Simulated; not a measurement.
# Ba2Ti2O6, PBE +U: a self-consistent calculation at fixed positions

Program: an electronic-structure code (development build), plane waves with its own PAW datasets. The cell matches entry 9014074 of the Crystallography Open Database, at 1.026 times its volume per atom.

## Input

Lengths are in Å, energies in eV and positions fractional. Keys for the starting density, mixing and convergence are left out.

```yaml
crystal:
  lattice:
    - [4.04889595, 4.03866889, 0.0]
    - [0.02043394, 4.04886569, 4.03864872]
    - [4.04889595, 0.0101968, 4.03864872]
  atoms:
    - { symbol: Ba, position: [0.0, 0.0, 0.0] }
    - { symbol: Ba, position: [0.5, 0.5, 0.5] }
    - { symbol: Ti, position: [0.2435, 0.2435, 0.2435] }
    - { symbol: Ti, position: [0.7435, 0.7435, 0.7435] }
    - { symbol: O, position: [0.49975, 0.00945, 0.00945] }
    - { symbol: O, position: [0.99975, 0.50945, 0.50945] }
    - { symbol: O, position: [0.00945, 0.49975, 0.00945] }
    - { symbol: O, position: [0.50945, 0.99975, 0.50945] }
    - { symbol: O, position: [0.00945, 0.00945, 0.49975] }
    - { symbol: O, position: [0.50945, 0.50945, 0.99975] }
kpoints:
  mp_grid: { grid: [4, 4, 4], shift: [0.0, 0.0, 0.0] }
magnetization:
  spin_polarized: true
scf:
  occupations: { method: cold, width: 0.0279 }
hamiltonian:
  pseudopotentials: { kind: paw }
  xc: pbe
  hubbard:
    projectors: all-electron-ortho-atomic
    sites: [{ species: Ti, l: d, u_eff: 1.76 }]
basis:
  ecutwfc: 420
```

## Result

- Free energy: -20316.1052 eV per cell, -2031.6105 eV per atom (its zero depends on the PAW datasets)
- Energy extrapolated to zero smearing: -20316.1052 eV per cell
- Valence electrons: 80
- k-points at the start of the run: 13
- Spin: collinear, with every site's spin moment under 0.01 μB

Electrons near each atom are the smooth valence density's integral over a sphere (radii in Å: Ba 1.40, Ti 1.40, O 0.95). The spheres may overlap, only waves up to 11 Å⁻¹ are summed, and the values aren't ionic charges.

| Atom | Electrons |
|---|---|
| Ba 1 | 7.43 |
| Ba 2 | 7.43 |
| Ti 3 | 11.74 |
| Ti 4 | 11.74 |
| O 5 | 5.71 |
| O 6 | 5.71 |
| O 7 | 5.71 |
| O 8 | 5.71 |
| O 9 | 5.71 |
| O 10 | 5.71 |

Long-wave Fourier components of the smooth valence density, as its integral over the cell times exp(-iG·r), in electrons:

| h k l | d, Å | Re | Im |
|---|---|---|---|
| 0 1 1 | 4.039 | -17.0 | -1.49 |
| 1 0 1 | 4.039 | -17.0 | -1.49 |
| 1 1 0 | 4.039 | -17.0 | -1.49 |
| 2 1 1 | 2.859 | 11.3 | 4.41 |
| 1 2 1 | 2.859 | 11.3 | 4.41 |
| 1 1 2 | 2.859 | 11.3 | 4.41 |
| 1 0 -1 | 2.852 | 11.2 | 0.00 |
| 1 -1 0 | 2.852 | 11.2 | 0.00 |
| 0 1 -1 | 2.852 | 11.2 | 0.00 |
| 2 2 2 | 2.338 | 14.1 | -8.04 |
| 0 0 2 | 2.330 | 14.2 | -2.69 |
| 0 2 0 | 2.330 | 14.2 | -2.69 |
| 2 0 0 | 2.330 | 14.2 | -2.69 |
| 0 2 2 | 2.019 | 29.7 | -1.35 |

This state isn't known to be the ground state.
